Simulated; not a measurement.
# Sn2Ni2Cu4, PBE: a self-consistent calculation at fixed positions

Program: an electronic-structure code (development build), plane waves with its own PAW datasets. The cell is strained, with displaced atoms. It was generated, and needn't be a real material.

## Input

Lengths are in Å, energies in eV and positions fractional. Keys for the starting density, mixing and convergence are left out.

```yaml
crystal:
  lattice:
    - [-2.972858, 5.965397, 3.050677]
    - [2.872632, -0.006095, 2.962642]
    - [2.972024, 3.035024, -0.105486]
  atoms:
    - { symbol: Sn, position: [0.989558, 0.054093, 0.949178] }
    - { symbol: Sn, position: [0.490467, 0.569413, 0.94483] }
    - { symbol: Ni, position: [0.279421, 0.768967, 0.456019] }
    - { symbol: Ni, position: [0.714977, 0.277296, 0.552623] }
    - { symbol: Cu, position: [0.132068, 0.34357, 0.260706] }
    - { symbol: Cu, position: [0.638692, 0.91124, 0.236277] }
    - { symbol: Cu, position: [0.364422, 0.105202, 0.76331] }
    - { symbol: Cu, position: [0.858495, 0.565251, 0.744032] }
kpoints:
  mp_grid: { grid: [3, 5, 5], shift: [0.5, 0.5, 0.0] }
magnetization:
  spin_polarized: false
scf:
  occupations: { method: fermi_dirac }
  lower_state_search: "off"
hamiltonian:
  pseudopotentials: { kind: paw }
  xc: pbe
basis:
  ecutwfc: 420
```

## Result

- Free energy: -50226.1028 eV per cell, -6278.2628 eV per atom (its zero depends on the PAW datasets)
- Energy extrapolated to zero smearing: -50226.0459 eV per cell
- Valence electrons: 140
- k-points at the start of the run: 38
- Spin: not polarised

Electrons near each atom are the smooth valence density's integral over a sphere (radii in Å: Sn 1.40, Ni 1.38, Cu 1.40). The spheres may overlap, only waves up to 11 Å⁻¹ are summed, and the values aren't ionic charges.

| Atom | Electrons |
|---|---|
| Sn 1 | 12.66 |
| Sn 2 | 12.69 |
| Ni 3 | 17.71 |
| Ni 4 | 17.85 |
| Cu 5 | 18.77 |
| Cu 6 | 18.97 |
| Cu 7 | 19.03 |
| Cu 8 | 19.08 |

Long-wave Fourier components of the smooth valence density, as the integral over the cell of the density times exp(-iG·r), in electrons:

| h k l | d, Å | Re | Im |
|---|---|---|---|
| 1 0 0 | 6.951 | -6.79 | 0.87 |
| 1 0 1 | 3.678 | -5.75 | -0.72 |
| 0 1 0 | 3.611 | 2.20 | -7.20 |
| 0 0 1 | 3.561 | -9.41 | 6.89 |
| 0 1 1 | 3.530 | 11.3 | -7.02 |
| 2 0 0 | 3.476 | -17.8 | 1.18 |
| 1 -1 0 | 3.406 | -15.1 | 3.28 |
| 1 1 1 | 3.399 | 1.11 | 6.22 |
| 1 1 0 | 3.034 | -13.4 | -16.0 |
| 2 0 1 | 3.010 | -15.8 | 6.77 |
| 1 -1 -1 | 2.944 | -18.1 | 12.1 |
| 1 0 -1 | 2.827 | 10.4 | 2.01 |
| 2 1 1 | 2.729 | 1.24 | 9.96 |
| 2 -1 0 | 2.701 | 12.0 | -3.89 |

This state isn't known to be the ground state. Spin polarisation was switched off, and a magnetic state may lie much lower.
